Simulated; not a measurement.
# Pd3Sc, r2SCAN: a self-consistent calculation at fixed positions

Program: an electronic-structure code (development build), plane waves with its own PAW datasets. The cell matches entry 1538767 of the Crystallography Open Database, at 0.972 times its volume per atom.

## Input

Lengths are in Å, energies in eV and positions fractional. Keys for the starting density, mixing and convergence are left out.

```yaml
crystal:
  lattice:
    - [3.92020206, 0.0, 0.0]
    - [0.0, 3.92020206, 0.0]
    - [0.0, 0.0, 3.92020206]
  atoms:
    - { symbol: Pd, position: [0.0, 0.5, 0.5] }
    - { symbol: Pd, position: [0.5, 0.0, 0.5] }
    - { symbol: Pd, position: [0.5, 0.5, 0.0] }
    - { symbol: Sc, position: [0.0, 0.0, 0.0] }
kpoints:
  mp_grid: { grid: [5, 5, 5], shift: [0.0, 0.0, 0.0] }
magnetization:
  spin_polarized: false
scf:
  occupations: { method: fermi_dirac }
  lower_state_search: "off"
hamiltonian:
  pseudopotentials: { kind: paw }
  xc: r2scan
basis:
  ecutwfc: 500
```

## Result

- Free energy: -23101.3437 eV per cell, -5775.3359 eV per atom (its zero depends on the PAW datasets)
- Energy extrapolated to zero smearing: -23101.3035 eV per cell
- Valence electrons: 65
- k-points at the start of the run: 10
- Spin: not polarised

Electrons near each atom are the smooth valence density's integral over a sphere (radii in Å: Pd 1.40, Sc 1.40). The spheres may overlap, only waves up to 11 Å⁻¹ are summed, and the values aren't ionic charges.

| Atom | Electrons |
|---|---|
| Pd 1 | 17.51 |
| Pd 2 | 17.51 |
| Pd 3 | 17.51 |
| Sc 4 | 9.73 |

Long-wave Fourier components of the smooth valence density, as its integral over the cell times exp(-iG·r), in electrons:

| h k l | d, Å | Re | Im |
|---|---|---|---|
| 0 0 1 | 3.920 | -6.21 | 0.00 |
| 0 1 0 | 3.920 | -6.21 | 0.00 |
| 1 0 0 | 3.920 | -6.21 | 0.00 |
| 0 1 1 | 2.772 | -5.06 | 0.00 |
| 0 1 -1 | 2.772 | -5.06 | 0.00 |
| 1 0 1 | 2.772 | -5.06 | 0.00 |
| 1 0 -1 | 2.772 | -5.06 | 0.00 |
| 1 1 0 | 2.772 | -5.06 | 0.00 |
| 1 -1 0 | 2.772 | -5.06 | 0.00 |
| 1 1 1 | 2.263 | 31.0 | 0.00 |
| 1 1 -1 | 2.263 | 31.0 | 0.00 |
| 1 -1 1 | 2.263 | 31.0 | 0.00 |
| 1 -1 -1 | 2.263 | 31.0 | 0.00 |
| 0 0 2 | 1.960 | 25.4 | 0.00 |

This state isn't known to be the ground state.
